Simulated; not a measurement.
# CdAlF6, a composed functional: a self-consistent calculation at fixed positions

Program: an electronic-structure code (development build), plane waves with its own PAW datasets. The cell is a known structure type with other elements put in, then strained and with its atoms displaced. It was generated, and needn't be a real material.

## Input

Lengths are in Å, energies in eV and positions fractional. Keys for the starting density, mixing and convergence are left out.

```yaml
crystal:
  lattice:
    - [2.598809, 4.476899, -0.002987]
    - [-2.604727, 4.480315, -0.017204]
    - [0.01495, -2.996379, 4.759591]
  atoms:
    - { symbol: Cd, position: [0.498447, 0.502029, 0.498342] }
    - { symbol: Al, position: [0.003456, 0.988557, 0.999506] }
    - { symbol: F, position: [0.21915, 0.627051, 0.774505] }
    - { symbol: F, position: [0.9273, 0.22072, 0.775364] }
    - { symbol: F, position: [0.634434, 0.922678, 0.782878] }
    - { symbol: F, position: [0.7671, 0.372073, 0.214626] }
    - { symbol: F, position: [0.080653, 0.77865, 0.223479] }
    - { symbol: F, position: [0.360457, 0.071858, 0.219626] }
kpoints:
  mp_grid: { grid: [3, 3, 2], shift: [0, 0, 0] }
magnetization:
  spin_polarized: false
scf:
  occupations: { method: gaussian, width: 0.0165 }
hamiltonian:
  pseudopotentials: { kind: paw }
  xc:
    exchange: hjs_pbesol
    correlation: pbesol
    exx: { coeff: 0.22, omega: 0.171 }
basis:
  ecutwfc: 420
```

## Result

The hybrid ran on the mesh above. Its free energy and density were then corrected to a 4×4×4 mesh, by adding the change that a PBEsol run showed between the two meshes.

- Free energy: -13548.9122 eV per cell, -1693.6140 eV per atom (its zero depends on the PAW datasets)
- Valence electrons: 65
- k-points at the start of the run: 10
- Spin: not polarised

Electrons near each atom are the smooth valence density's integral over a sphere (radii in Å: Cd 1.40, Al 1.40, F 0.96). The spheres may overlap, only waves up to 11 Å⁻¹ are summed, and the values aren't ionic charges.

| Atom | Electrons |
|---|---|
| Cd 1 | 18.44 |
| Al 2 | 3.96 |
| F 3 | 6.70 |
| F 4 | 6.66 |
| F 5 | 6.70 |
| F 6 | 6.67 |
| F 7 | 6.70 |
| F 8 | 6.70 |

Long-wave Fourier components of the smooth valence density, as its integral over the cell times exp(-iG·r), in electrons:

| h k l | d, Å | Re | Im |
|---|---|---|---|
| 0 0 1 | 4.753 | -8.19 | -0.10 |
| 1 0 0 | 4.292 | -10.1 | -0.52 |
| 0 1 0 | 4.284 | -10.1 | 0.47 |
| 1 1 -1 | 4.278 | -9.70 | 0.73 |
| 0 1 -1 | 3.818 | 19.0 | -0.29 |
| 1 0 -1 | 3.799 | 19.2 | -0.16 |
| 1 1 0 | 3.785 | 19.4 | -0.20 |
| 1 0 1 | 2.797 | 11.0 | 1.03 |
| 1 1 -2 | 2.795 | 11.9 | 0.54 |
| 0 1 1 | 2.785 | 11.9 | -0.30 |
| 1 -1 0 | 2.602 | -1.19 | -0.01 |
| 1 2 -1 | 2.591 | -1.91 | -0.28 |
| 2 1 -1 | 2.588 | -2.06 | -0.58 |
| 0 1 -2 | 2.417 | -13.5 | -0.36 |

This state isn't known to be the ground state.
